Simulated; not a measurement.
# Zn2Cu4Si2S8, PBE: a self-consistent calculation at fixed positions

Program: an electronic-structure code (development build), plane waves with its own PAW datasets. The cell is a known structure type with other elements put in, then strained and with its atoms displaced. It was generated, and needn't be a real material.

## Input

Lengths are in Å, energies in eV and positions fractional. Keys for the starting density, mixing and convergence are left out.

```yaml
crystal:
  lattice:
    - [7.510556, -0.252526, -0.231673]
    - [-0.215094, 6.594543, -0.145612]
    - [-0.190284, -0.140411, 6.100095]
  atoms:
    - { symbol: Zn, position: [0.014909, 0.34405, 0.879018], spin: 0.0 }
    - { symbol: Zn, position: [0.510626, 0.661037, 0.346527], spin: 0.0 }
    - { symbol: Cu, position: [0.276113, 0.171326, 0.369668], spin: 1.0 }
    - { symbol: Cu, position: [0.231741, 0.871792, 0.872469], spin: 1.0 }
    - { symbol: Cu, position: [0.750934, 0.191907, 0.366198], spin: 1.0 }
    - { symbol: Cu, position: [0.740427, 0.829557, 0.89571], spin: 1.0 }
    - { symbol: Si, position: [0.017194, 0.700701, 0.429066], spin: 0.0 }
    - { symbol: Si, position: [0.486762, 0.316115, 0.837594], spin: 0.0 }
    - { symbol: S, position: [0.006154, 0.36768, 0.433103], spin: 0.0 }
    - { symbol: S, position: [0.490069, 0.655176, 0.974315], spin: 0.0 }
    - { symbol: S, position: [0.990255, 0.712786, 0.987963], spin: 0.0 }
    - { symbol: S, position: [0.499053, 0.291226, 0.529317], spin: 0.0 }
    - { symbol: S, position: [0.295992, 0.175284, 0.998911], spin: 0.0 }
    - { symbol: S, position: [0.23306, 0.850136, 0.494405], spin: 0.0 }
    - { symbol: S, position: [0.746745, 0.181059, 0.995481], spin: 0.0 }
    - { symbol: S, position: [0.828369, 0.847441, 0.502282], spin: 0.0 }
kpoints:
  mp_grid: { grid: [3, 3, 3], shift: [0.0, 0.5, 0.0] }
magnetization:
  spin_polarized: true
scf:
  occupations: { method: fermi_dirac }
hamiltonian:
  pseudopotentials: { kind: paw }
  xc: pbe
basis:
  ecutwfc: 420
```

## Result

- Free energy: -41629.9968 eV per cell, -2601.8748 eV per atom (its zero depends on the PAW datasets)
- Energy extrapolated to zero smearing: -41629.9886 eV per cell
- Valence electrons: 156
- k-points at the start of the run: 14
- Spin: collinear, with every site's spin moment under 0.01 μB

Electrons near each atom are the smooth valence density's integral over a sphere (radii in Å: Zn 1.40, Cu 1.40, Si 1.40, S 1.32). The spheres may overlap, only waves up to 11 Å⁻¹ are summed, and the values aren't ionic charges.

| Atom | Electrons |
|---|---|
| Zn 1 | 11.05 |
| Zn 2 | 11.00 |
| Cu 3 | 19.00 |
| Cu 4 | 18.90 |
| Cu 5 | 18.74 |
| Cu 6 | 18.81 |
| Si 7 | 4.70 |
| Si 8 | 4.30 |
| S 9 | 5.47 |
| S 10 | 5.44 |
| S 11 | 5.49 |
| S 12 | 5.97 |
| S 13 | 5.75 |
| S 14 | 5.75 |
| S 15 | 5.42 |
| S 16 | 5.69 |

Long-wave Fourier components of the smooth valence density, as its integral over the cell times exp(-iG·r), in electrons:

| h k l | d, Å | Re | Im |
|---|---|---|---|
| 1 0 0 | 7.487 | -0.29 | -1.13 |
| 0 1 0 | 6.578 | 23.3 | -3.83 |
| 0 0 1 | 6.086 | 3.62 | -2.67 |
| 1 -1 0 | 5.118 | 2.47 | -0.77 |
| 1 0 -1 | 4.878 | 5.44 | -10.3 |
| 1 1 0 | 4.782 | -2.49 | -10.1 |
| 1 0 1 | 4.581 | 11.8 | 13.8 |
| 0 1 -1 | 4.579 | 29.1 | 23.2 |
| 0 1 1 | 4.364 | -22.5 | 30.2 |
| 1 -1 -1 | 3.929 | -3.13 | 7.06 |
| 1 1 -1 | 3.907 | -6.91 | 1.73 |
| 1 -1 1 | 3.905 | 3.91 | 2.40 |
| 2 0 0 | 3.743 | -38.4 | 1.47 |
| 1 1 1 | 3.628 | -8.39 | -9.08 |

This state isn't known to be the ground state.
